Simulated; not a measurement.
# Ti2O2Cl2, B3LYP5: a self-consistent calculation at fixed positions

Program: an electronic-structure code (development build), plane waves with its own PAW datasets. The cell is a known structure type with other elements put in, at an estimated volume. It was generated, and needn't be a real material.

## Input

Lengths are in Å, energies in eV and positions fractional. Keys for the starting density, mixing and convergence are left out.

```yaml
crystal:
  lattice:
    - [3.694779, 0.0, 0.0]
    - [0.0, 3.402085, 0.0]
    - [0.0, 0.0, 8.321302]
  atoms:
    - { symbol: Ti, position: [0.25, 0.75, 0.1108], spin: 1.0 }
    - { symbol: Ti, position: [0.75, 0.25, 0.8892], spin: 1.0 }
    - { symbol: O, position: [0.25, 0.25, 0.945] }
    - { symbol: O, position: [0.75, 0.75, 0.055] }
    - { symbol: Cl, position: [0.25, 0.25, 0.328] }
    - { symbol: Cl, position: [0.75, 0.75, 0.672] }
kpoints:
  mp_grid: { grid: [5, 5, 2], shift: [0, 0, 0] }
magnetization:
  spin_polarized: true
scf:
  occupations: { method: fermi_dirac, width: 0.0628 }
hamiltonian:
  pseudopotentials: { kind: paw }
  xc: b3lyp5
basis:
  ecutwfc: 420
```

## Result

- Free energy: -8319.0850 eV per cell, -1386.5142 eV per atom (its zero depends on the PAW datasets)
- Energy extrapolated to zero smearing: -8319.0850 eV per cell
- Valence electrons: 50
- k-points at the start of the run: 18
- Spin: collinear
- Total spin moment of the cell: about 2.0 μB

Electrons near each atom are the smooth valence density's integral over a sphere (radii in Å: Ti 1.40, O 0.95, Cl 1.28). The spheres may overlap, only waves up to 11 Å⁻¹ are summed, and the values aren't ionic charges. The spin moments are the program's own, from other spheres that don't overlap.

| Atom | Electrons | Spin moment, μB |
|---|---|---|
| Ti 1 | 11.38 | 0.68 |
| Ti 2 | 11.38 | 0.68 |
| O 3 | 5.86 | 0.00 |
| O 4 | 5.86 | 0.00 |
| Cl 5 | 6.25 | 0.01 |
| Cl 6 | 6.25 | 0.01 |

Long-wave Fourier components of the smooth valence density, as its integral over the cell times exp(-iG·r), in electrons:

| h k l | d, Å | Re | Im |
|---|---|---|---|
| 0 0 1 | 8.321 | 21.6 | 0.00 |
| 0 0 2 | 4.161 | 5.67 | 0.00 |
| 1 0 1 | 3.377 | -14.0 | 0.00 |
| 1 0 -1 | 3.377 | 14.0 | 0.00 |
| 0 1 1 | 3.149 | 5.98 | 0.00 |
| 0 1 -1 | 3.149 | -5.98 | 0.00 |
| 0 0 3 | 2.774 | 3.98 | 0.00 |
| 1 0 2 | 2.763 | -2.86 | 0.00 |
| 1 0 -2 | 2.763 | 2.86 | 0.00 |
| 0 1 2 | 2.634 | 22.7 | 0.00 |
| 0 1 -2 | 2.634 | -22.7 | 0.00 |
| 1 1 0 | 2.503 | -0.63 | 0.00 |
| 1 -1 0 | 2.503 | 0.63 | 0.00 |
| 1 1 1 | 2.397 | 4.12 | 0.00 |

This state isn't known to be the ground state. A hybrid can settle in a wrong state on a partly filled d or f shell, so these values are doubtful.
